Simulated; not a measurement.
# Ba2Y2Ag2Te6, a composed functional: a self-consistent calculation at fixed positions

Program: an electronic-structure code (development build), plane waves with its own PAW datasets. The cell is strained, with displaced atoms. It was generated, and needn't be a real material.

## Input

Lengths are in Å, energies in eV and positions fractional. Keys for the starting density, mixing and convergence are left out.

```yaml
crystal:
  lattice:
    - [4.629455, 0.020619, -0.116828]
    - [2.28052, -7.819311, 0.152037]
    - [0.295795, 0.321173, -11.391406]
  atoms:
    - { symbol: Ba, position: [0.745173, 0.517405, 0.735236] }
    - { symbol: Ba, position: [0.258242, 0.528962, 0.278872] }
    - { symbol: "Y", position: [0.927291, 0.999544, 0.00097] }
    - { symbol: "Y", position: [0.03365, 0.985828, 0.505898] }
    - { symbol: Ag, position: [0.479307, 0.066798, 0.753437] }
    - { symbol: Ag, position: [0.516694, 0.901863, 0.253328] }
    - { symbol: Te, position: [0.29267, 0.332036, 0.970202] }
    - { symbol: Te, position: [0.612722, 0.705979, 0.479535] }
    - { symbol: Te, position: [0.614011, 0.732891, 0.063523] }
    - { symbol: Te, position: [0.312305, 0.258285, 0.551501] }
    - { symbol: Te, position: [0.136458, 0.834158, 0.74114] }
    - { symbol: Te, position: [0.907946, 0.170962, 0.242775] }
kpoints:
  mp_grid: { grid: [4, 3, 2], shift: [0.5, 0.5, 0.0] }
magnetization:
  spin_polarized: false
scf:
  occupations: { method: fermi_dirac }
  lower_state_search: "off"
hamiltonian:
  pseudopotentials: { kind: paw }
  xc: { exchange: r2scan, correlation: pbe }
basis:
  ecutwfc: 500
```

## Result

- Free energy: -76835.9287 eV per cell, -6402.9941 eV per atom (its zero depends on the PAW datasets)
- Energy extrapolated to zero smearing: -76835.9285 eV per cell
- Valence electrons: 176
- k-points at the start of the run: 12
- Spin: not polarised

Electrons near each atom are the smooth valence density's integral over a sphere (radii in Å: Ba 1.40, Y 1.40, Ag 1.40, Te 1.40). The spheres may overlap, only waves up to 11 Å⁻¹ are summed, and the values aren't ionic charges.

| Atom | Electrons |
|---|---|
| Ba 1 | 7.33 |
| Ba 2 | 7.31 |
| Y 3 | 8.62 |
| Y 4 | 8.71 |
| Ag 5 | 17.96 |
| Ag 6 | 18.08 |
| Te 7 | 14.06 |
| Te 8 | 14.23 |
| Te 9 | 14.26 |
| Te 10 | 14.21 |
| Te 11 | 14.26 |
| Te 12 | 14.16 |

Long-wave Fourier components of the smooth valence density, as its integral over the cell times exp(-iG·r), in electrons:

| h k l | d, Å | Re | Im |
|---|---|---|---|
| 0 0 1 | 11.368 | -3.08 | 0.21 |
| 0 1 0 | 7.820 | 34.2 | 7.18 |
| 0 1 -1 | 6.614 | -8.61 | -3.67 |
| 0 1 1 | 6.285 | 5.08 | -0.28 |
| 0 0 2 | 5.684 | -10.8 | -10.4 |
| 0 1 -2 | 4.722 | -26.3 | 0.37 |
| 0 1 2 | 4.483 | -21.8 | -6.69 |
| 1 0 0 | 4.443 | -26.0 | -8.50 |
| 1 1 0 | 4.427 | -23.0 | -11.9 |
| 1 0 1 | 4.232 | 19.8 | 5.34 |
| 1 1 1 | 4.172 | -18.1 | 5.34 |
| 1 1 -1 | 4.080 | 17.0 | 11.7 |
| 1 0 -1 | 4.051 | -16.8 | 3.50 |
| 0 2 0 | 3.910 | -13.0 | 4.24 |

This state isn't known to be the ground state.
